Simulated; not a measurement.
# DyCl2, r2SCAN: a self-consistent calculation at fixed positions

Program: an electronic-structure code (development build), plane waves with its own PAW datasets. The cell is a known structure type with other elements put in, at an estimated volume. It was generated, and needn't be a real material.

## Input

Lengths are in Å, energies in eV and positions fractional. Keys for the starting density, mixing and convergence are left out.

```yaml
crystal:
  lattice:
    - [0.0, 3.2763119, 3.2763119]
    - [3.2763119, 0.0, 3.2763119]
    - [3.2763119, 3.2763119, 0.0]
  atoms:
    - { symbol: Dy, position: [0.0, 0.0, 0.0], spin: 4.0 }
    - { symbol: Cl, position: [0.25, 0.25, 0.25] }
    - { symbol: Cl, position: [0.75, 0.75, 0.75] }
kpoints:
  mp_grid: { grid: [5, 5, 5], shift: [0.0, 0.0, 0.0] }
magnetization:
  spin_polarized: true
scf:
  occupations: { method: fermi_dirac, width: 0.0167 }
hamiltonian:
  pseudopotentials: { kind: paw }
  xc: r2scan
basis:
  ecutwfc: 500
```

## Result

- Free energy: -12792.6290 eV per cell, -4264.2097 eV per atom (its zero depends on the PAW datasets)
- Energy extrapolated to zero smearing: -12792.6273 eV per cell
- Valence electrons: 34
- k-points at the start of the run: 63 (the crystal's symmetry wasn't imposed)
- Spin: collinear
- Total spin moment of the cell: about 4.1 μB

Electrons near each atom are the smooth valence density's integral over a sphere (radii in Å: Dy 1.40, Cl 1.28). The spheres may overlap, only waves up to 11 Å⁻¹ are summed, and the values aren't ionic charges. The spin moments are the program's own, from other spheres that don't overlap.

| Atom | Electrons | Spin moment, μB |
|---|---|---|
| Dy 1 | 17.91 | 4.09 |
| Cl 2 | 6.34 | -0.01 |
| Cl 3 | 6.34 | -0.01 |

Long-wave Fourier components of the smooth valence density, as the integral over the cell of the density times exp(-iG·r), in electrons:

| h k l | d, Å | Re | Im |
|---|---|---|---|
| 0 0 1 | 3.783 | 14.6 | 0.00 |
| 0 1 0 | 3.783 | 14.6 | 0.00 |
| 1 0 0 | 3.783 | 14.6 | 0.00 |
| 1 1 1 | 3.783 | 14.6 | 0.00 |
| 0 1 1 | 3.276 | 5.55 | 0.00 |
| 1 0 1 | 3.276 | 5.55 | 0.00 |
| 1 1 0 | 3.276 | 5.55 | 0.00 |
| 0 1 -1 | 2.317 | 14.7 | 0.00 |
| 1 0 -1 | 2.317 | 14.7 | 0.00 |
| 1 1 2 | 2.317 | 14.7 | 0.00 |
| 1 2 1 | 2.317 | 14.7 | 0.00 |
| 1 -1 0 | 2.317 | 14.7 | 0.00 |
| 2 1 1 | 2.317 | 14.7 | 0.00 |
| 0 1 2 | 1.976 | 8.67 | 0.00 |

This state isn't known to be the ground state. An open f shell has many self-consistent states, and a run often ends in a higher one.
